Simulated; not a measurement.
# Ni2F4, a composed functional: a self-consistent calculation at fixed positions

Program: an electronic-structure code (development build), plane waves with its own PAW datasets. The cell is strained, with displaced atoms. It was generated, and needn't be a real material.

## Input

Lengths are in Å, energies in eV and positions fractional. Keys for the starting density, mixing and convergence are left out.

```yaml
crystal:
  lattice:
    - [4.772116, -0.003022, -0.000968]
    - [-0.003022, 4.810023, 0.043708]
    - [-0.000642, 0.028987, 3.171486]
  atoms:
    - { symbol: Ni, position: [0.001337, 0.011502, 0.010792], spin: 2.0 }
    - { symbol: Ni, position: [0.498872, 0.486412, 0.473358], spin: -2.0 }
    - { symbol: F, position: [0.294445, 0.296803, 0.01115] }
    - { symbol: F, position: [0.175511, 0.804598, 0.493988] }
    - { symbol: F, position: [0.710481, 0.688312, 0.004329] }
    - { symbol: F, position: [0.787096, 0.206005, 0.539485] }
kpoints:
  mp_grid: { grid: [2, 2, 3], shift: [0, 0, 0] }
magnetization:
  spin_polarized: true
scf:
  occupations: { method: methfessel_paxton, width: 0.0117 }
hamiltonian:
  pseudopotentials: { kind: paw }
  xc: { preset: r2scan0, exx: 0.208 }
basis:
  ecutwfc: 500
```

## Result

The hybrid ran on the mesh above. Its free energy and density were then corrected to a 4×4×6 mesh, by adding the change that an r2SCAN run showed between the two meshes.

- Free energy: -14927.4804 eV per cell, -2487.9134 eV per atom (its zero depends on the PAW datasets)
- Valence electrons: 64
- k-points at the start of the run: 8
- Spin: collinear
- Total spin moment of the cell: about 0.0 μB

Electrons near each atom are the smooth valence density's integral over a sphere (radii in Å: Ni 1.38, F 0.96). The spheres may overlap, only waves up to 11 Å⁻¹ are summed, and the values aren't ionic charges. The spin moments are the program's own, from other spheres that don't overlap.

| Atom | Electrons | Spin moment, μB |
|---|---|---|
| Ni 1 | 17.31 | 1.77 |
| Ni 2 | 17.24 | -1.76 |
| F 3 | 6.79 | -0.02 |
| F 4 | 6.77 | 0.04 |
| F 5 | 6.77 | -0.03 |
| F 6 | 6.79 | 0.02 |

Long-wave Fourier components of the smooth valence density, as its integral over the cell times exp(-iG·r), in electrons:

| h k l | d, Å | Re | Im |
|---|---|---|---|
| 0 1 0 | 4.809 | -0.36 | -2.75 |
| 1 0 0 | 4.772 | 1.05 | 0.35 |
| 1 -1 0 | 3.390 | 30.4 | -2.34 |
| 1 1 0 | 3.385 | 29.9 | 0.83 |
| 0 0 1 | 3.171 | 0.33 | -2.59 |
| 0 1 1 | 2.670 | 19.4 | 1.65 |
| 1 0 -1 | 2.642 | 20.5 | -1.82 |
| 1 0 1 | 2.641 | 17.2 | 1.35 |
| 0 1 -1 | 2.626 | 17.4 | -1.71 |
| 0 2 0 | 2.405 | 8.53 | 0.15 |
| 2 0 0 | 2.386 | 8.61 | -1.48 |
| 1 -1 -1 | 2.331 | 17.4 | 6.36 |
| 1 1 1 | 2.329 | -16.4 | -4.44 |
| 1 -1 1 | 2.301 | 15.5 | -1.81 |

This state isn't known to be the ground state.
